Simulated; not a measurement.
# Ga2YbSi2, PBE: a self-consistent calculation at fixed positions

Program: an electronic-structure code (development build), plane waves with its own PAW datasets. The cell is a known structure type with other elements put in, then strained and with its atoms displaced. It was generated, and needn't be a real material.

## Input

Lengths are in Å, energies in eV and positions fractional. Keys for the starting density, mixing and convergence are left out.

```yaml
crystal:
  lattice:
    - [0.002319, 4.226889, -0.008953]
    - [4.229298, 0.002319, 0.006127]
    - [2.108795, 2.124853, -4.837199]
  atoms:
    - { symbol: Ga, position: [0.809868, 0.264645, 0.486937] }
    - { symbol: Ga, position: [0.281805, 0.707791, 0.493368] }
    - { symbol: Yb, position: [0.965948, 0.928379, 0.052416] }
    - { symbol: Si, position: [0.364585, 0.347242, 0.26221] }
    - { symbol: Si, position: [0.611315, 0.598988, 0.728559] }
kpoints:
  mp_grid: { grid: [5, 5, 4], shift: [0.0, 0.0, 0.5] }
magnetization:
  spin_polarized: false
scf:
  occupations: { method: fermi_dirac, width: 0.0834 }
  lower_state_search: "off"
hamiltonian:
  pseudopotentials: { kind: paw }
  xc: pbe
basis:
  ecutwfc: 420
```

## Result

- Free energy: -22631.8882 eV per cell, -4526.3776 eV per atom (its zero depends on the PAW datasets)
- Energy extrapolated to zero smearing: -22631.8457 eV per cell
- Valence electrons: 58
- k-points at the start of the run: 50
- Spin: not polarised

Electrons near each atom are the smooth valence density's integral over a sphere (radii in Å: Ga 1.40, Yb 1.40, Si 1.40). The spheres may overlap, only waves up to 11 Å⁻¹ are summed, and the values aren't ionic charges.

| Atom | Electrons |
|---|---|
| Ga 1 | 12.63 |
| Ga 2 | 12.60 |
| Yb 3 | 22.09 |
| Si 4 | 3.77 |
| Si 5 | 3.64 |

Long-wave Fourier components of the smooth valence density, as its integral over the cell times exp(-iG·r), in electrons:

| h k l | d, Å | Re | Im |
|---|---|---|---|
| 0 0 1 | 4.836 | -3.54 | -7.97 |
| 1 0 1 | 3.879 | 14.9 | -2.10 |
| 0 1 0 | 3.879 | 10.5 | 7.39 |
| 0 1 1 | 3.871 | 19.4 | 2.27 |
| 1 0 0 | 3.867 | 17.3 | 3.27 |
| 1 1 1 | 2.991 | 0.10 | 8.51 |
| 1 -1 0 | 2.988 | 1.25 | 2.63 |
| 1 0 2 | 2.569 | 15.2 | -6.35 |
| 0 1 -1 | 2.567 | 14.8 | 10.6 |
| 0 1 2 | 2.560 | 13.3 | -3.30 |
| 1 0 -1 | 2.558 | 11.9 | 8.34 |
| 1 -1 1 | 2.548 | 27.9 | -13.0 |
| 1 1 2 | 2.545 | 30.5 | -1.33 |
| 1 1 0 | 2.543 | 27.1 | 5.86 |

This state isn't known to be the ground state.
